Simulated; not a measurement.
# Ga2H6Y6, PBE: a self-consistent calculation at fixed positions

Program: an electronic-structure code (development build), plane waves with its own PAW datasets. The cell is a known structure type with other elements put in, at an estimated volume. It was generated, and needn't be a real material.

## Input

Lengths are in Å, energies in eV and positions fractional. Keys for the starting density, mixing and convergence are left out.

```yaml
crystal:
  lattice:
    - [3.938495, 0.0, 0.0]
    - [1.969247, -4.858246, 0.0]
    - [0.0, 0.0, -12.503615]
  atoms:
    - { symbol: Ga, position: [0.0, 0.0, 0.0] }
    - { symbol: Ga, position: [0.0, 0.0, 0.5] }
    - { symbol: H, position: [0.6912, 0.6176, 0.75] }
    - { symbol: H, position: [0.3088, 0.3824, 0.25] }
    - { symbol: "Y", position: [0.0017, 0.9966, 0.75] }
    - { symbol: "Y", position: [0.9983, 0.0034, 0.25] }
    - { symbol: H, position: [0.5714, 0.8572, 0.9114] }
    - { symbol: H, position: [0.4286, 0.1428, 0.4114] }
    - { symbol: H, position: [0.4286, 0.1428, 0.0886] }
    - { symbol: H, position: [0.5714, 0.8572, 0.5886] }
    - { symbol: "Y", position: [0.289, 0.422, 0.8959] }
    - { symbol: "Y", position: [0.711, 0.578, 0.3959] }
    - { symbol: "Y", position: [0.711, 0.578, 0.1041] }
    - { symbol: "Y", position: [0.289, 0.422, 0.6041] }
kpoints:
  mp_grid: { grid: [5, 4, 2], shift: [0.5, 0.0, 0.0] }
magnetization:
  spin_polarized: false
scf:
  occupations: { method: gaussian, width: 0.1342 }
  lower_state_search: "off"
hamiltonian:
  pseudopotentials: { kind: paw }
  xc: pbe
basis:
  ecutwfc: 420
```

## Result

- Free energy: -30752.8307 eV per cell, -2196.6308 eV per atom (its zero depends on the PAW datasets)
- Energy extrapolated to zero smearing: -30752.7735 eV per cell
- Valence electrons: 98
- k-points at the start of the run: 22
- Spin: not polarised

Electrons near each atom are the smooth valence density's integral over a sphere (radii in Å: Ga 1.40, H 0.66, Y 1.40). The spheres may overlap, only waves up to 11 Å⁻¹ are summed, and the values aren't ionic charges.

| Atom | Electrons |
|---|---|
| Ga 1 | 12.03 |
| Ga 2 | 12.03 |
| H 3 | 0.55 |
| H 4 | 0.55 |
| Y 5 | 8.90 |
| Y 6 | 8.90 |
| H 7 | 0.54 |
| H 8 | 0.54 |
| H 9 | 0.54 |
| H 10 | 0.54 |
| Y 11 | 8.89 |
| Y 12 | 8.89 |
| Y 13 | 8.89 |
| Y 14 | 8.89 |

Long-wave Fourier components of the smooth valence density, as its integral over the cell times exp(-iG·r), in electrons:

| h k l | d, Å | Re | Im |
|---|---|---|---|
| 0 0 2 | 6.252 | 14.7 | 0.00 |
| 0 1 0 | 4.858 | 11.0 | 0.00 |
| 0 1 1 | 4.528 | 5.97 | 0.00 |
| 0 1 -1 | 4.528 | -5.97 | 0.00 |
| 0 1 2 | 3.836 | 3.08 | 0.00 |
| 0 1 -2 | 3.836 | 3.08 | 0.00 |
| 1 1 0 | 3.650 | 23.4 | 0.00 |
| 1 0 0 | 3.650 | 23.4 | 0.00 |
| 1 1 1 | 3.504 | -12.6 | 0.00 |
| 1 1 -1 | 3.504 | 12.6 | 0.00 |
| 1 0 1 | 3.504 | 12.6 | 0.00 |
| 1 0 -1 | 3.504 | -12.6 | 0.00 |
| 0 1 3 | 3.163 | 8.64 | 0.00 |
| 0 1 -3 | 3.163 | -8.64 | 0.00 |

This state isn't known to be the ground state.
